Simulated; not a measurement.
# Cl6Br2SbCd3, r2SCAN: a self-consistent calculation at fixed positions

Program: an electronic-structure code (development build), plane waves with its own PAW datasets. The cell is a known structure type with other elements put in, then strained and with its atoms displaced. It was generated, and needn't be a real material.

## Input

Lengths are in Å, energies in eV and positions fractional. Keys for the starting density, mixing and convergence are left out.

```yaml
crystal:
  lattice:
    - [6.739582, -0.002242, -0.009389]
    - [1.049773, 6.74512, 0.037868]
    - [0.883847, 0.164015, 7.267202]
  atoms:
    - { symbol: Cl, position: [0.714733, 0.70065, 0.443826] }
    - { symbol: Cl, position: [0.28486, 0.291847, 0.558111] }
    - { symbol: Cl, position: [0.851657, 0.233094, 0.496669] }
    - { symbol: Cl, position: [0.144714, 0.783404, 0.50049] }
    - { symbol: Br, position: [0.499774, 0.252571, 0.910967] }
    - { symbol: Br, position: [0.506301, 0.751342, 0.094283] }
    - { symbol: Sb, position: [0.010773, 0.508351, 0.486576] }
    - { symbol: Cd, position: [0.667217, 0.23699, 0.174689] }
    - { symbol: Cd, position: [0.351705, 0.764638, 0.834131] }
    - { symbol: Cd, position: [0.989237, 0.009287, 0.995179] }
    - { symbol: Cl, position: [0.103368, 0.47107, 0.196971] }
    - { symbol: Cl, position: [0.913566, 0.515867, 0.795311] }
kpoints:
  mp_grid: { grid: [3, 3, 3], shift: [0.0, 0.0, 0.0] }
magnetization:
  spin_polarized: false
scf:
  occupations: { method: methfessel_paxton, width: 0.0251 }
  lower_state_search: "off"
hamiltonian:
  pseudopotentials: { kind: paw }
  xc: r2scan
basis:
  ecutwfc: 500
```

## Result

- Free energy: -43395.4243 eV per cell, -3616.2854 eV per atom (its zero depends on the PAW datasets)
- Energy extrapolated to zero smearing: -43395.4243 eV per cell
- Valence electrons: 131
- k-points at the start of the run: 14
- Spin: not polarised

Electrons near each atom are the smooth valence density's integral over a sphere (radii in Å: Cl 1.28, Br 1.40, Sb 1.40, Cd 1.40). The spheres may overlap, only waves up to 11 Å⁻¹ are summed, and the values aren't ionic charges.

| Atom | Electrons |
|---|---|
| Cl 1 | 6.33 |
| Cl 2 | 6.32 |
| Cl 3 | 6.32 |
| Cl 4 | 6.35 |
| Br 5 | 6.19 |
| Br 6 | 6.24 |
| Sb 7 | 13.83 |
| Cd 8 | 18.70 |
| Cd 9 | 18.73 |
| Cd 10 | 18.65 |
| Cl 11 | 6.40 |
| Cl 12 | 6.32 |

Long-wave Fourier components of the smooth valence density, as its integral over the cell times exp(-iG·r), in electrons:

| h k l | d, Å | Re | Im |
|---|---|---|---|
| 0 0 1 | 7.267 | 12.8 | -1.12 |
| 0 1 0 | 6.743 | -5.28 | -1.09 |
| 1 0 0 | 6.617 | 14.3 | 1.33 |
| 1 0 1 | 5.195 | 8.67 | 0.33 |
| 1 1 0 | 5.120 | 22.1 | -0.68 |
| 0 1 1 | 5.014 | 6.36 | 0.51 |
| 0 1 -1 | 4.874 | 49.4 | -2.26 |
| 1 0 -1 | 4.637 | -35.5 | 2.72 |
| 1 1 1 | 4.420 | 51.0 | -1.87 |
| 1 -1 0 | 4.406 | -27.5 | 3.78 |
| 1 1 -1 | 3.985 | 20.0 | -1.38 |
| 1 -1 1 | 3.867 | 6.05 | 5.53 |
| 1 -1 -1 | 3.675 | 10.7 | 1.78 |
| 0 0 2 | 3.634 | 20.1 | 3.12 |

This state isn't known to be the ground state.
